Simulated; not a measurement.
# KNi2In9, r2SCAN: a self-consistent calculation at fixed positions

Program: an electronic-structure code (development build), plane waves with its own PAW datasets. The cell is a crystal's, with a point defect. It was generated, and needn't be a real material.

## Input

Lengths are in Å, energies in eV and positions fractional. Keys for the starting density, mixing and convergence are left out.

```yaml
crystal:
  lattice:
    - [4.517917, 7.660751, 0.049436]
    - [-4.500953, 7.650956, -0.007114]
    - [0.02726, 0.011779, 4.257287]
  atoms:
    - { symbol: K, position: [0.005053, 0.993985, 0.982089] }
    - { symbol: Ni, position: [0.3359, 0.338552, 0.017463] }
    - { symbol: In, position: [0.669017, 0.669819, 0.995029] }
    - { symbol: In, position: [0.208746, 0.203948, 0.496177] }
    - { symbol: In, position: [0.781793, 0.413084, 0.513998] }
    - { symbol: In, position: [0.575928, 0.208716, 0.50342] }
    - { symbol: In, position: [0.785336, 0.793118, 0.472926] }
    - { symbol: In, position: [0.208146, 0.59983, 0.48433] }
    - { symbol: In, position: [0.434678, 0.779562, 0.501969] }
    - { symbol: In, position: [0.005425, 0.497949, 0.006925] }
    - { symbol: Ni, position: [0.496029, 0.511552, 0.002315] }
    - { symbol: In, position: [0.507929, 0.999885, 0.992883] }
kpoints:
  mp_grid: { grid: [3, 3, 4], shift: [0.5, 0.5, 0.0] }
magnetization:
  spin_polarized: false
scf:
  occupations: { method: fermi_dirac }
  lower_state_search: "off"
hamiltonian:
  pseudopotentials: { kind: paw }
  xc: r2scan
basis:
  ecutwfc: 500
```

## Result

- Free energy: -63738.0347 eV per cell, -5311.5029 eV per atom (its zero depends on the PAW datasets)
- Energy extrapolated to zero smearing: -63737.9405 eV per cell
- Valence electrons: 162
- k-points at the start of the run: 19
- Spin: not polarised

Electrons near each atom are the smooth valence density's integral over a sphere (radii in Å: K 1.40, Ni 1.38, In 1.40). The spheres may overlap, only waves up to 11 Å⁻¹ are summed, and the values aren't ionic charges.

| Atom | Electrons |
|---|---|
| K 1 | 7.81 |
| Ni 2 | 17.57 |
| In 3 | 11.95 |
| In 4 | 11.39 |
| In 5 | 11.45 |
| In 6 | 11.39 |
| In 7 | 11.56 |
| In 8 | 11.37 |
| In 9 | 11.51 |
| In 10 | 11.57 |
| Ni 11 | 17.35 |
| In 12 | 11.61 |

Long-wave Fourier components of the smooth valence density, as its integral over the cell times exp(-iG·r), in electrons:

| h k l | d, Å | Re | Im |
|---|---|---|---|
| 1 0 0 | 7.778 | -34.1 | -4.02 |
| 0 1 0 | 7.763 | -31.9 | -1.87 |
| 1 1 0 | 7.656 | -19.5 | 4.77 |
| 1 -1 0 | 4.509 | 21.3 | 2.35 |
| 2 1 0 | 4.446 | 10.1 | -1.58 |
| 1 2 0 | 4.438 | 6.01 | 1.81 |
| 0 0 1 | 4.257 | 8.66 | -2.54 |
| 2 0 0 | 3.889 | 6.33 | 1.98 |
| 0 2 0 | 3.882 | 2.72 | 2.28 |
| 2 2 0 | 3.828 | 5.30 | -6.10 |
| 1 0 1 | 3.756 | -15.4 | -5.92 |
| 0 1 -1 | 3.745 | -15.9 | -6.33 |
| 1 1 1 | 3.729 | 0.47 | 8.70 |
| 0 1 1 | 3.720 | -14.7 | -2.22 |

This state isn't known to be the ground state.
